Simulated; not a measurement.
# Sn4Co2, PBE: a self-consistent calculation at fixed positions

Program: an electronic-structure code (development build), plane waves with its own PAW datasets. The cell is disordered. It was generated, and needn't be a real material.

## Input

Lengths are in Å, energies in eV and positions fractional. Keys for the starting density, mixing and convergence are left out.

```yaml
crystal:
  lattice:
    - [4.799315, 0.265503, -0.11961]
    - [-0.734035, 5.071835, -0.525398]
    - [-0.066372, -0.795676, 4.740456]
  atoms:
    - { symbol: Sn, position: [0.427931, 0.75146, 0.337795], spin: 0.0 }
    - { symbol: Sn, position: [0.679166, 0.174214, 0.767304], spin: 0.0 }
    - { symbol: Sn, position: [0.840937, 0.424934, 0.36468], spin: 0.0 }
    - { symbol: Sn, position: [0.302279, 0.19827, 0.166063], spin: 0.0 }
    - { symbol: Co, position: [0.289502, 0.526395, 0.762703], spin: 3.0 }
    - { symbol: Co, position: [0.833404, 0.704008, 0.969835], spin: 3.0 }
kpoints:
  mp_grid: { grid: [4, 4, 4], shift: [0.5, 0.5, 0.0] }
magnetization:
  spin_polarized: true
scf:
  occupations: { method: fermi_dirac }
hamiltonian:
  pseudopotentials: { kind: paw }
  xc: pbe
basis:
  ecutwfc: 420
```

## Result

- Free energy: -34344.2858 eV per cell, -5724.0476 eV per atom (its zero depends on the PAW datasets)
- Energy extrapolated to zero smearing: -34344.1970 eV per cell
- Valence electrons: 90
- k-points at the start of the run: 32
- Spin: collinear
- Total spin moment of the cell: about 1.9 μB

Electrons near each atom are the smooth valence density's integral over a sphere (radii in Å: Sn 1.40, Co 1.39). The spheres may overlap, only waves up to 11 Å⁻¹ are summed, and the values aren't ionic charges. The spin moments are the program's own, from other spheres that don't overlap.

| Atom | Electrons | Spin moment, μB |
|---|---|---|
| Sn 1 | 12.56 | -0.01 |
| Sn 2 | 12.49 | -0.02 |
| Sn 3 | 12.59 | -0.01 |
| Sn 4 | 12.53 | 0.00 |
| Co 5 | 16.53 | 1.03 |
| Co 6 | 16.47 | 1.11 |

Long-wave Fourier components of the smooth valence density, as its integral over the cell times exp(-iG·r), in electrons:

| h k l | d, Å | Re | Im |
|---|---|---|---|
| 0 1 0 | 4.947 | -20.3 | 2.62 |
| 1 0 0 | 4.778 | -8.37 | 2.39 |
| 0 0 1 | 4.628 | 9.58 | 1.71 |
| 0 1 -1 | 3.945 | 1.94 | 11.9 |
| 1 -1 0 | 3.625 | -3.68 | 1.96 |
| 1 0 -1 | 3.452 | 7.85 | 4.14 |
| 1 1 0 | 3.275 | -8.06 | 5.46 |
| 1 0 1 | 3.210 | 3.28 | 3.89 |
| 1 -1 1 | 3.071 | 5.41 | -14.5 |
| 1 1 -1 | 3.014 | 14.4 | 1.35 |
| 0 1 1 | 3.003 | 2.17 | -0.69 |
| 1 -1 -1 | 2.677 | 27.4 | -8.48 |
| 0 2 0 | 2.473 | -10.8 | -13.8 |
| 0 2 -1 | 2.473 | -21.5 | -25.1 |

This state isn't known to be the ground state.
